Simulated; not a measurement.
# Ba4B8, a composed functional: a self-consistent calculation at fixed positions

Program: an electronic-structure code (development build), plane waves with its own PAW datasets. The cell is a known structure type with other elements put in, at an estimated volume. It was generated, and needn't be a real material.

## Input

Lengths are in Å, energies in eV and positions fractional. Keys for the starting density, mixing and convergence are left out.

```yaml
crystal:
  lattice:
    - [3.029142, 5.246625, 0.0]
    - [-3.029142, 5.246625, 0.0]
    - [0.0, 0.0, 9.629819]
  atoms:
    - { symbol: Ba, position: [0.3333, 0.3334, 0.0572] }
    - { symbol: Ba, position: [0.6666, 0.6667, 0.5572] }
    - { symbol: Ba, position: [0.3333, 0.3334, 0.4428] }
    - { symbol: Ba, position: [0.6667, 0.6667, 0.9428] }
    - { symbol: B, position: [0.0, 0.0, 0.0] }
    - { symbol: B, position: [0.0, 0.0, 0.5] }
    - { symbol: B, position: [0.8376, 0.8376, 0.25] }
    - { symbol: B, position: [0.1624, 0.6752, 0.75] }
    - { symbol: B, position: [0.3248, 0.8376, 0.25] }
    - { symbol: B, position: [0.1624, 0.1624, 0.75] }
    - { symbol: B, position: [0.8376, 0.3248, 0.25] }
    - { symbol: B, position: [0.6752, 0.1624, 0.75] }
kpoints:
  mp_grid: { grid: [4, 4, 2], shift: [0.0, 0.0, 0.5] }
magnetization:
  spin_polarized: false
scf:
  occupations: { method: cold, width: 0.2916 }
  lower_state_search: "off"
hamiltonian:
  pseudopotentials: { kind: paw }
  xc: { exchange: r2scan, correlation: pbe }
basis:
  ecutwfc: 500
```

## Result

- Free energy: -25085.2079 eV per cell, -2090.4340 eV per atom (its zero depends on the PAW datasets)
- Energy extrapolated to zero smearing: -25085.2279 eV per cell
- Valence electrons: 64
- k-points at the start of the run: 10
- Spin: not polarised

Electrons near each atom are the smooth valence density's integral over a sphere (radii in Å: Ba 1.40, B 1.15). The spheres may overlap, only waves up to 11 Å⁻¹ are summed, and the values aren't ionic charges.

| Atom | Electrons |
|---|---|
| Ba 1 | 7.34 |
| Ba 2 | 7.34 |
| Ba 3 | 7.34 |
| Ba 4 | 7.34 |
| B 5 | 1.98 |
| B 6 | 1.98 |
| B 7 | 1.99 |
| B 8 | 1.99 |
| B 9 | 1.99 |
| B 10 | 1.99 |
| B 11 | 1.99 |
| B 12 | 1.99 |

Long-wave Fourier components of the smooth valence density, as its integral over the cell times exp(-iG·r), in electrons:

| h k l | d, Å | Re | Im |
|---|---|---|---|
| 0 1 0 | 5.247 | -5.78 | 0.00 |
| 1 0 0 | 5.247 | -5.78 | 0.00 |
| 1 1 0 | 5.247 | -5.78 | 0.00 |
| 0 0 2 | 4.815 | 9.68 | 0.00 |
| 0 1 1 | 4.607 | -3.71 | 0.00 |
| 0 1 -1 | 4.607 | 3.71 | 0.00 |
| 1 0 1 | 4.607 | -3.71 | 0.00 |
| 1 0 -1 | 4.607 | 3.72 | 0.00 |
| 1 1 1 | 4.607 | 3.71 | 0.00 |
| 1 1 -1 | 4.607 | -3.72 | 0.00 |
| 0 1 2 | 3.547 | -5.09 | 0.00 |
| 0 1 -2 | 3.547 | -5.09 | 0.00 |
| 1 0 2 | 3.547 | -5.09 | 0.00 |
| 1 0 -2 | 3.547 | -5.09 | 0.00 |

This state isn't known to be the ground state.
